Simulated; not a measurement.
# Ca4Au4Pb2, PBE: a self-consistent calculation at fixed positions

Program: an electronic-structure code (development build), plane waves with its own PAW datasets. The cell is strained, with displaced atoms. It was generated, and needn't be a real material.

## Input

Lengths are in Å, energies in eV and positions fractional. Keys for the starting density, mixing and convergence are left out.

```yaml
crystal:
  lattice:
    - [8.000703, 0.063903, -0.100772]
    - [0.063903, 8.131682, 0.139657]
    - [-0.047959, 0.066465, 3.834719]
  atoms:
    - { symbol: Ca, position: [0.142314, 0.661872, 0.480219] }
    - { symbol: Ca, position: [0.352178, 0.203889, 0.48691] }
    - { symbol: Ca, position: [0.845678, 0.300749, 0.491198] }
    - { symbol: Ca, position: [0.662742, 0.847272, 0.488463] }
    - { symbol: Au, position: [0.629498, 0.101106, 0.038421] }
    - { symbol: Au, position: [0.887093, 0.614885, 0.995062] }
    - { symbol: Au, position: [0.388677, 0.893807, 0.04159] }
    - { symbol: Au, position: [0.131394, 0.395902, 0.038298] }
    - { symbol: Pb, position: [0.98863, 0.990932, 0.041347] }
    - { symbol: Pb, position: [0.488881, 0.494606, 0.996476] }
kpoints:
  mp_grid: { grid: [3, 3, 5], shift: [0.5, 0.5, 0.0] }
magnetization:
  spin_polarized: false
scf:
  occupations: { method: fermi_dirac }
  lower_state_search: "off"
hamiltonian:
  pseudopotentials: { kind: paw }
  xc: pbe
basis:
  ecutwfc: 420
```

## Result

- Free energy: -83683.1039 eV per cell, -8368.3104 eV per atom (its zero depends on the PAW datasets)
- Energy extrapolated to zero smearing: -83682.9978 eV per cell
- Valence electrons: 144
- k-points at the start of the run: 23
- Spin: not polarised

Electrons near each atom are the smooth valence density's integral over a sphere (radii in Å: Ca 1.40, Au 1.40, Pb 1.40). The spheres may overlap, only waves up to 11 Å⁻¹ are summed, and the values aren't ionic charges.

| Atom | Electrons |
|---|---|
| Ca 1 | 8.56 |
| Ca 2 | 8.51 |
| Ca 3 | 8.46 |
| Ca 4 | 8.58 |
| Au 5 | 18.01 |
| Au 6 | 17.92 |
| Au 7 | 17.90 |
| Au 8 | 17.97 |
| Pb 9 | 12.03 |
| Pb 10 | 12.01 |

Long-wave Fourier components of the smooth valence density, as its integral over the cell times exp(-iG·r), in electrons:

| h k l | d, Å | Re | Im |
|---|---|---|---|
| 0 1 0 | 8.127 | 1.00 | -0.46 |
| 1 0 0 | 7.998 | 0.37 | 0.88 |
| 1 1 0 | 5.748 | -23.5 | 10.5 |
| 1 -1 0 | 5.654 | -21.3 | 5.26 |
| 0 2 0 | 4.064 | 15.7 | 2.28 |
| 2 0 0 | 3.999 | 12.7 | 2.56 |
| 0 0 1 | 3.832 | 46.5 | -14.4 |
| 1 2 0 | 3.647 | 18.7 | -4.82 |
| 2 1 0 | 3.612 | -11.8 | 4.69 |
| 1 -2 0 | 3.599 | -22.3 | 4.45 |
| 2 -1 0 | 3.565 | 11.3 | -4.27 |
| 0 1 1 | 3.514 | -1.82 | -2.46 |
| 1 0 -1 | 3.491 | 2.10 | -0.80 |
| 1 0 1 | 3.422 | -3.21 | 0.05 |

This state isn't known to be the ground state.
